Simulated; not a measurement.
# Fe2Ti2O6, r2SCAN +U: a self-consistent calculation at fixed positions

Program: an electronic-structure code (development build), plane waves with its own PAW datasets. The cell matches entry 9010912 of the Crystallography Open Database, at 1.000 times its volume per atom.

## Input

Lengths are in Å, energies in eV and positions fractional. Keys for the starting density, mixing and convergence are left out.

```yaml
crystal:
  lattice:
    - [2.54394069, 1.46874689, 4.69679818]
    - [-2.54394069, 1.46874689, 4.69679818]
    - [0.0, -2.93749378, 4.69679818]
  atoms:
    - { symbol: Fe, position: [0.35543, 0.35543, 0.35543] }
    - { symbol: Fe, position: [0.64457, 0.64457, 0.64457] }
    - { symbol: Ti, position: [0.14643, 0.14643, 0.14643] }
    - { symbol: Ti, position: [0.85357, 0.85357, 0.85357] }
    - { symbol: O, position: [0.56215, 0.95132, 0.22147] }
    - { symbol: O, position: [0.22147, 0.56215, 0.95132] }
    - { symbol: O, position: [0.95132, 0.22147, 0.56215] }
    - { symbol: O, position: [0.43785, 0.04868, 0.77853] }
    - { symbol: O, position: [0.77853, 0.43785, 0.04868] }
    - { symbol: O, position: [0.04868, 0.77853, 0.43785] }
kpoints:
  mp_grid: { grid: [4, 4, 4], shift: [0.5, 0.5, 0.5] }
magnetization:
  spin_polarized: true
scf:
  occupations: { method: fermi_dirac }
hamiltonian:
  pseudopotentials: { kind: paw }
  xc: r2scan
  hubbard:
    projectors: all-electron-ortho-atomic
    sites:
      - { species: Fe, l: d, u_eff: 4.41 }
      - { species: Ti, l: d, u_eff: 2.74 }
basis:
  ecutwfc: 500
```

## Result

- Free energy: -17395.5148 eV per cell, -1739.5515 eV per atom (its zero depends on the PAW datasets)
- Energy extrapolated to zero smearing: -17395.5148 eV per cell
- Valence electrons: 92
- k-points at the start of the run: 32 (the crystal's symmetry wasn't imposed)
- Spin: collinear
- Total spin moment of the cell: about 8.0 μB

Electrons near each atom are the smooth valence density's integral over a sphere (radii in Å: Fe 1.40, Ti 1.40, O 0.95). The spheres may overlap, only waves up to 11 Å⁻¹ are summed, and the values aren't ionic charges. The spin moments are the program's own, from other spheres that don't overlap.

| Atom | Electrons | Spin moment, μB |
|---|---|---|
| Fe 1 | 15.36 | 3.47 |
| Fe 2 | 15.36 | 3.47 |
| Ti 3 | 11.95 | 0.05 |
| Ti 4 | 11.95 | 0.05 |
| O 5 | 5.81 | 0.03 |
| O 6 | 5.82 | 0.04 |
| O 7 | 5.81 | 0.03 |
| O 8 | 5.82 | 0.04 |
| O 9 | 5.81 | 0.03 |
| O 10 | 5.82 | 0.03 |

Long-wave Fourier components of the smooth valence density, as its integral over the cell times exp(-iG·r), in electrons:

| h k l | d, Å | Re | Im |
|---|---|---|---|
| 1 1 1 | 4.697 | 4.49 | 0.00 |
| 0 0 1 | 4.205 | -3.24 | -0.04 |
| 0 1 0 | 4.205 | -3.23 | 0.03 |
| 1 0 0 | 4.205 | -3.21 | 0.01 |
| 1 1 0 | 3.736 | -13.7 | -0.07 |
| 0 1 1 | 3.736 | -13.7 | 0.03 |
| 1 0 1 | 3.736 | -13.7 | 0.04 |
| 1 1 2 | 2.751 | -28.0 | -0.08 |
| 1 2 1 | 2.751 | -28.0 | 0.06 |
| 2 1 1 | 2.751 | -27.9 | 0.02 |
| 0 1 -1 | 2.544 | 21.3 | -0.01 |
| 1 0 -1 | 2.544 | 21.2 | -0.01 |
| 1 -1 0 | 2.544 | 21.2 | 0.00 |
| 2 2 1 | 2.374 | 0.91 | -0.18 |

This state isn't known to be the ground state.
